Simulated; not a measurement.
# Si2Os2HoB, r2SCAN: a self-consistent calculation at fixed positions

Program: an electronic-structure code (development build), plane waves with its own PAW datasets. The cell is a crystal's, with a point defect. It was generated, and needn't be a real material.

## Input

Lengths are in Å, energies in eV and positions fractional. Keys for the starting density, mixing and convergence are left out.

```yaml
crystal:
  lattice:
    - [0.004269, 4.318626, -0.035401]
    - [4.238391, 0.004269, 0.012313]
    - [2.106901, 2.202932, -4.868611]
  atoms:
    - { symbol: Si, position: [0.38076, 0.36936, 0.219164] }
    - { symbol: Si, position: [0.600853, 0.588407, 0.766858] }
    - { symbol: Os, position: [0.71926, 0.230892, 0.512146] }
    - { symbol: Os, position: [0.240891, 0.774685, 0.499134] }
    - { symbol: Ho, position: [0.972996, 0.003052, 0.018607] }
    - { symbol: B, position: [0.900979, 0.689952, 0.423031] }
kpoints:
  mp_grid: { grid: [5, 5, 4], shift: [0.5, 0.0, 0.5] }
magnetization:
  spin_polarized: false
scf:
  occupations: { method: gaussian, width: 0.2299 }
  lower_state_search: standard
hamiltonian:
  pseudopotentials: { kind: paw }
  xc: r2scan
basis:
  ecutwfc: 500
```

## Result

- Free energy: -35556.5374 eV per cell, -5926.0896 eV per atom (its zero depends on the PAW datasets)
- Energy extrapolated to zero smearing: -35556.3830 eV per cell
- Valence electrons: 64
- k-points at the start of the run: 50
- Spin: not polarised

Electrons near each atom are the smooth valence density's integral over a sphere (radii in Å: Si 1.40, Os 1.40, Ho 1.40, B 1.15). The spheres may overlap, only waves up to 11 Å⁻¹ are summed, and the values aren't ionic charges.

| Atom | Electrons |
|---|---|
| Si 1 | 3.85 |
| Si 2 | 4.40 |
| Os 3 | 15.27 |
| Os 4 | 15.45 |
| Ho 5 | 19.13 |
| B 6 | 4.40 |

Long-wave Fourier components of the smooth valence density, as its integral over the cell times exp(-iG·r), in electrons:

| h k l | d, Å | Re | Im |
|---|---|---|---|
| 0 0 1 | 4.856 | -9.54 | -2.18 |
| 1 0 1 | 3.971 | 12.7 | -1.20 |
| 1 0 0 | 3.921 | 12.7 | 3.45 |
| 0 1 0 | 3.893 | 15.3 | 1.09 |
| 0 1 1 | 3.876 | 12.2 | -3.79 |
| 1 1 1 | 3.028 | -0.95 | -0.45 |
| 1 -1 0 | 3.022 | -2.30 | -1.86 |
| 1 0 2 | 2.611 | 13.1 | 0.41 |
| 1 -1 1 | 2.584 | 26.7 | 3.51 |
| 0 1 -1 | 2.580 | 9.81 | 0.10 |
| 1 1 2 | 2.578 | 26.3 | -0.81 |
| 1 0 -1 | 2.570 | 12.6 | 3.64 |
| 0 1 2 | 2.566 | 11.9 | -2.75 |
| 1 1 0 | 2.561 | 25.9 | 4.01 |

This state isn't known to be the ground state.
